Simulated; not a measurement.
# PtF6CaBe, a composed functional: a self-consistent calculation at fixed positions

Program: an electronic-structure code (development build), plane waves with its own PAW datasets. The cell is a crystal's, with a point defect. It was generated, and needn't be a real material.

## Input

Lengths are in Å, energies in eV and positions fractional. Keys for the starting density, mixing and convergence are left out.

```yaml
crystal:
  lattice:
    - [5.103798, -0.169226, 0.02638]
    - [-2.698453, 4.705533, -0.04188]
    - [-2.575948, 1.593772, 4.904537]
  atoms:
    - { symbol: Pt, position: [0.97576, 0.009586, 0.966883] }
    - { symbol: F, position: [0.297235, 0.134763, 0.798513] }
    - { symbol: F, position: [0.888743, 0.366263, 0.754947] }
    - { symbol: F, position: [0.626355, 0.763026, 0.791844] }
    - { symbol: F, position: [0.75408, 0.936006, 0.194219] }
    - { symbol: F, position: [0.119738, 0.659008, 0.18612] }
    - { symbol: F, position: [0.378732, 0.232279, 0.199775] }
    - { symbol: Ca, position: [0.512603, 0.523464, 0.495149] }
    - { symbol: Be, position: [0.216909, 0.740521, 0.813126] }
kpoints:
  mp_grid: { grid: [4, 4, 4], shift: [0.0, 0.0, 0.0] }
magnetization:
  spin_polarized: false
scf:
  occupations: { method: gaussian, width: 0.0106 }
  lower_state_search: "off"
hamiltonian:
  pseudopotentials: { kind: paw }
  xc: { exchange: r2scan, correlation: pbe }
basis:
  ecutwfc: 500
```

## Result

- Free energy: -19307.1680 eV per cell, -2145.2409 eV per atom (its zero depends on the PAW datasets)
- Energy extrapolated to zero smearing: -19307.1680 eV per cell
- Valence electrons: 72
- k-points at the start of the run: 36
- Spin: not polarised

Electrons near each atom are the smooth valence density's integral over a sphere (radii in Å: Pt 1.40, F 0.96, Ca 1.40, Be 1.31). The spheres may overlap, only waves up to 11 Å⁻¹ are summed, and the values aren't ionic charges.

| Atom | Electrons |
|---|---|
| Pt 1 | 18.19 |
| F 2 | 6.83 |
| F 3 | 6.84 |
| F 4 | 6.93 |
| F 5 | 6.83 |
| F 6 | 6.78 |
| F 7 | 6.76 |
| Ca 8 | 8.64 |
| Be 9 | 1.48 |

Long-wave Fourier components of the smooth valence density, as its integral over the cell times exp(-iG·r), in electrons:

| h k l | d, Å | Re | Im |
|---|---|---|---|
| 0 0 1 | 4.927 | 17.4 | 4.18 |
| 0 1 0 | 4.419 | 10.2 | -0.56 |
| 1 -1 -1 | 4.364 | 8.79 | -0.49 |
| 1 0 0 | 4.170 | 5.41 | 2.03 |
| 1 -1 0 | 3.924 | 20.1 | 2.34 |
| 0 1 1 | 3.892 | 25.1 | -0.38 |
| 1 0 -1 | 3.740 | 22.2 | -1.93 |
| 0 1 -1 | 2.901 | 13.7 | -0.53 |
| 1 -1 -2 | 2.857 | 14.8 | -5.22 |
| 1 0 1 | 2.818 | 10.0 | 1.29 |
| 1 -2 -1 | 2.712 | 2.68 | 2.09 |
| 1 1 0 | 2.561 | 0.87 | 2.41 |
| 2 -1 -1 | 2.548 | -2.72 | 3.54 |
| 1 -1 1 | 2.502 | 3.76 | 3.00 |

This state isn't known to be the ground state.
